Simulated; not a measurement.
# Ru4Ce2, r2SCAN +U: a self-consistent calculation at fixed positions

Program: an electronic-structure code (development build), plane waves with its own PAW datasets. The cell is a known structure type with other elements put in, at an estimated volume. It was generated, and needn't be a real material.

## Input

Lengths are in Å, energies in eV and positions fractional. Keys for the starting density, mixing and convergence are left out.

```yaml
crystal:
  lattice:
    - [0.0, 3.858357, 3.858357]
    - [3.858357, 0.0, 3.858357]
    - [3.858357, 3.858357, 0.0]
  atoms:
    - { symbol: Ru, position: [0.625, 0.625, 0.625] }
    - { symbol: Ru, position: [0.125, 0.625, 0.625] }
    - { symbol: Ru, position: [0.625, 0.625, 0.125] }
    - { symbol: Ru, position: [0.625, 0.125, 0.625] }
    - { symbol: Ce, position: [0.0, 0.0, 0.0] }
    - { symbol: Ce, position: [0.25, 0.25, 0.25] }
kpoints:
  mp_grid: { grid: [4, 4, 4], shift: [0.0, 0.0, 0.0] }
magnetization:
  spin_polarized: false
scf:
  occupations: { method: cold, width: 0.0385 }
hamiltonian:
  pseudopotentials: { kind: paw }
  xc: r2scan
  hubbard:
    projectors: all-electron-ortho-atomic
    sites:
      - { species: Ce, l: f, u_eff: 5.61 }
      - { species: Ru, l: d, u_eff: 0.59 }
basis:
  ecutwfc: 500
```

## Result

- Free energy: -36736.6367 eV per cell, -6122.7728 eV per atom (its zero depends on the PAW datasets)
- Energy extrapolated to zero smearing: -36736.6361 eV per cell
- Valence electrons: 88
- k-points at the start of the run: 36 (the crystal's symmetry wasn't imposed)
- Spin: not polarised

Electrons near each atom are the smooth valence density's integral over a sphere (radii in Å: Ru 1.40, Ce 1.40). The spheres may overlap, only waves up to 11 Å⁻¹ are summed, and the values aren't ionic charges.

| Atom | Electrons |
|---|---|
| Ru 1 | 15.17 |
| Ru 2 | 15.17 |
| Ru 3 | 15.17 |
| Ru 4 | 15.17 |
| Ce 5 | 9.28 |
| Ce 6 | 9.28 |

Eigenvalues of the Hubbard occupation matrices (for one spin):

- Ru 1 4d: 0.68 0.68 0.75 0.77 0.77
- Ru 2 4d: 0.68 0.68 0.75 0.77 0.77
- Ru 3 4d: 0.68 0.68 0.75 0.77 0.77
- Ru 4 4d: 0.68 0.68 0.75 0.77 0.77
- Ce 5 4f: 0.02 0.05 0.05 0.05 0.05 0.05 0.05
- Ce 6 4f: 0.02 0.05 0.05 0.05 0.05 0.05 0.05

Long-wave Fourier components of the smooth valence density, as its integral over the cell times exp(-iG·r), in electrons:

| h k l | d, Å | Re | Im |
|---|---|---|---|
| 0 1 0 | 4.455 | -10.4 | 10.4 |
| 1 0 0 | 4.455 | -10.4 | 10.4 |
| 0 0 1 | 4.455 | -10.4 | 10.4 |
| 1 1 1 | 4.455 | -10.4 | -10.4 |
| 1 -1 0 | 2.728 | 7.12 | 0.00 |
| 1 2 1 | 2.728 | 7.12 | 0.00 |
| 2 1 1 | 2.728 | 7.12 | 0.00 |
| 0 1 -1 | 2.728 | 7.12 | 0.00 |
| 1 0 -1 | 2.728 | 7.12 | 0.00 |
| 1 1 2 | 2.728 | 7.12 | 0.00 |
| 2 2 1 | 2.327 | 12.7 | -12.7 |
| 0 2 1 | 2.327 | 12.7 | 12.7 |
| 1 1 -1 | 2.327 | 12.7 | -12.7 |
| 1 2 0 | 2.327 | 12.7 | 12.7 |

This state isn't known to be the ground state.
